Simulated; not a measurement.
# Ga2MnCo, PBE: a self-consistent calculation at fixed positions

Program: an electronic-structure code (development build), plane waves with its own PAW datasets. The cell is strained, with displaced atoms. It was generated, and needn't be a real material.

## Input

Lengths are in Å, energies in eV and positions fractional. Keys for the starting density, mixing and convergence are left out.

```yaml
crystal:
  lattice:
    - [0.033077, 3.085, 2.992771]
    - [3.045543, 0.012792, 3.013056]
    - [3.012552, 3.072295, 0.045783]
  atoms:
    - { symbol: Ga, position: [0.24171, 0.266358, 0.316516] }
    - { symbol: Ga, position: [0.781227, 0.65489, 0.834735] }
    - { symbol: Mn, position: [0.617726, 0.45582, 0.539998] }
    - { symbol: Co, position: [0.080002, 0.020613, 0.99534] }
kpoints:
  mp_grid: { grid: [5, 5, 5], shift: [0.0, 0.0, 0.0] }
magnetization:
  spin_polarized: false
scf:
  occupations: { method: fermi_dirac }
  lower_state_search: "off"
hamiltonian:
  pseudopotentials: { kind: paw }
  xc: pbe
basis:
  ecutwfc: 420
```

## Result

- Free energy: -16589.7812 eV per cell, -4147.4453 eV per atom (its zero depends on the PAW datasets)
- Energy extrapolated to zero smearing: -16589.6708 eV per cell
- Valence electrons: 58
- k-points at the start of the run: 63
- Spin: not polarised

Electrons near each atom are the smooth valence density's integral over a sphere (radii in Å: Ga 1.40, Mn 1.40, Co 1.39). The spheres may overlap, only waves up to 11 Å⁻¹ are summed, and the values aren't ionic charges.

| Atom | Electrons |
|---|---|
| Ga 1 | 12.44 |
| Ga 2 | 12.40 |
| Mn 3 | 14.71 |
| Co 4 | 16.75 |

Long-wave Fourier components of the smooth valence density, as its integral over the cell times exp(-iG·r), in electrons:

| h k l | d, Å | Re | Im |
|---|---|---|---|
| 1 1 1 | 3.524 | 5.76 | -1.19 |
| 0 1 0 | 3.504 | -4.04 | -6.58 |
| 1 0 0 | 3.472 | 5.94 | 1.01 |
| 0 0 1 | 3.452 | 3.52 | 2.72 |
| 1 0 1 | 3.072 | 1.71 | -5.31 |
| 0 1 1 | 3.012 | 6.09 | 2.98 |
| 1 1 0 | 2.979 | 2.04 | -15.3 |
| 1 -1 0 | 2.151 | 26.0 | -14.6 |
| 1 1 2 | 2.151 | 23.4 | -22.2 |
| 2 1 1 | 2.148 | 19.0 | -22.2 |
| 1 2 1 | 2.142 | 27.4 | -10.8 |
| 0 1 -1 | 2.130 | 26.8 | 11.2 |
| 1 0 -1 | 2.095 | 28.5 | -3.08 |
| 2 1 2 | 1.852 | 5.28 | -1.20 |

This state isn't known to be the ground state.
